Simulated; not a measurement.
# Nb2Te6, a composed functional: a self-consistent calculation at fixed positions

Program: an electronic-structure code (development build), plane waves with its own PAW datasets. The cell is a known structure type with other elements put in, at an estimated volume. It was generated, and needn't be a real material.

## Input

Lengths are in Å, energies in eV and positions fractional. Keys for the starting density, mixing and convergence are left out.

```yaml
crystal:
  lattice:
    - [6.94174639, 0.0, 0.0]
    - [-3.4708737, 6.01173115, 0.0]
    - [-3.4708737, 2.00391005, 6.2251678]
  atoms:
    - { symbol: Nb, position: [0.0, 0.0, 0.0] }
    - { symbol: Nb, position: [0.5, 0.5, 0.5] }
    - { symbol: Te, position: [0.8523, 0.3523, 0.75] }
    - { symbol: Te, position: [0.6477, 0.75, 0.75] }
    - { symbol: Te, position: [0.25, 0.1477, 0.75] }
    - { symbol: Te, position: [0.1477, 0.6477, 0.25] }
    - { symbol: Te, position: [0.3523, 0.25, 0.25] }
    - { symbol: Te, position: [0.75, 0.8523, 0.25] }
kpoints:
  mp_grid: { grid: [3, 3, 3], shift: [0.0, 0.0, 0.5] }
magnetization:
  spin_polarized: false
scf:
  occupations: { method: fermi_dirac }
  lower_state_search: "off"
hamiltonian:
  pseudopotentials: { kind: paw }
  xc: { exchange: r2scan, correlation: pbesol }
basis:
  ecutwfc: 500
```

## Result

- Free energy: -51166.9699 eV per cell, -6395.8712 eV per atom (its zero depends on the PAW datasets)
- Energy extrapolated to zero smearing: -51166.8410 eV per cell
- Valence electrons: 122
- k-points at the start of the run: 6
- Spin: not polarised

Electrons near each atom are the smooth valence density's integral over a sphere (radii in Å: Nb 1.40, Te 1.40). The spheres may overlap, only waves up to 11 Å⁻¹ are summed, and the values aren't ionic charges.

| Atom | Electrons |
|---|---|
| Nb 1 | 11.54 |
| Nb 2 | 11.54 |
| Te 3 | 14.20 |
| Te 4 | 14.20 |
| Te 5 | 14.20 |
| Te 6 | 14.20 |
| Te 7 | 14.20 |
| Te 8 | 14.20 |

Long-wave Fourier components of the smooth valence density, as its integral over the cell times exp(-iG·r), in electrons:

| h k l | d, Å | Re | Im |
|---|---|---|---|
| 1 0 -1 | 5.055 | 35.5 | 0.00 |
| 1 -1 0 | 5.055 | 35.5 | 0.00 |
| 0 1 1 | 5.055 | 35.5 | 0.00 |
| 1 0 1 | 3.687 | 3.22 | 0.00 |
| 0 1 -1 | 3.687 | 3.22 | 0.00 |
| 1 -1 -2 | 3.687 | 3.22 | 0.00 |
| 2 -1 -1 | 3.471 | -12.2 | 0.00 |
| 1 1 0 | 3.471 | -12.2 | 0.00 |
| 1 -2 -1 | 3.471 | -12.2 | 0.00 |
| 0 0 2 | 3.113 | -44.1 | 0.00 |
| 1 1 -1 | 3.031 | -40.8 | 0.00 |
| 2 -1 0 | 3.031 | -40.8 | 0.00 |
| 1 1 1 | 3.031 | 40.8 | 0.00 |
| 1 -2 0 | 3.031 | 40.8 | 0.00 |

This state isn't known to be the ground state.
